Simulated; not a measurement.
# TeSn, r2SCAN: a self-consistent calculation at fixed positions

Program: an electronic-structure code (development build), plane waves with its own PAW datasets. The cell matches entry 1539753 of the Crystallography Open Database, at 1.001 times its volume per atom.

## Input

Lengths are in Å, energies in eV and positions fractional. Keys for the starting density, mixing and convergence are left out.

```yaml
crystal:
  lattice:
    - [0.0, 3.146267, 3.146267]
    - [3.146267, 0.0, 3.146267]
    - [3.146267, 3.146267, 0.0]
  atoms:
    - { symbol: Te, position: [0.5, 0.5, 0.5] }
    - { symbol: Sn, position: [0.0, 0.0, 0.0] }
kpoints:
  mp_grid: { grid: [5, 5, 5], shift: [0.0, 0.0, 0.0] }
magnetization:
  spin_polarized: false
scf:
  occupations: { method: gaussian, width: 0.042 }
  lower_state_search: "off"
hamiltonian:
  pseudopotentials: { kind: paw }
  xc: r2scan
basis:
  ecutwfc: 500
```

## Result

- Free energy: -13033.9695 eV per cell, -6516.9847 eV per atom (its zero depends on the PAW datasets)
- Energy extrapolated to zero smearing: -13033.9695 eV per cell
- Valence electrons: 30
- k-points at the start of the run: 10
- Spin: not polarised

Electrons near each atom are the smooth valence density's integral over a sphere (radii in Å: Te 1.40, Sn 1.40). The spheres may overlap, only waves up to 11 Å⁻¹ are summed, and the values aren't ionic charges.

| Atom | Electrons |
|---|---|
| Te 1 | 14.12 |
| Sn 2 | 12.04 |

Long-wave Fourier components of the smooth valence density, as its integral over the cell times exp(-iG·r), in electrons:

| h k l | d, Å | Re | Im |
|---|---|---|---|
| 0 1 0 | 3.633 | -1.55 | 0.00 |
| 1 0 0 | 3.633 | -1.55 | 0.00 |
| 1 1 1 | 3.633 | -1.55 | 0.00 |
| 0 0 1 | 3.633 | -1.55 | 0.00 |
| 1 1 0 | 3.146 | 18.2 | 0.00 |
| 0 1 1 | 3.146 | 18.2 | 0.00 |
| 1 0 1 | 3.146 | 18.2 | 0.00 |
| 0 1 -1 | 2.225 | 12.8 | 0.00 |
| 1 0 -1 | 2.225 | 12.8 | 0.00 |
| 1 2 1 | 2.225 | 12.8 | 0.00 |
| 1 -1 0 | 2.225 | 12.8 | 0.00 |
| 2 1 1 | 2.225 | 12.8 | 0.00 |
| 1 1 2 | 2.225 | 12.8 | 0.00 |
| 0 2 1 | 1.897 | -0.64 | 0.00 |

This state isn't known to be the ground state.
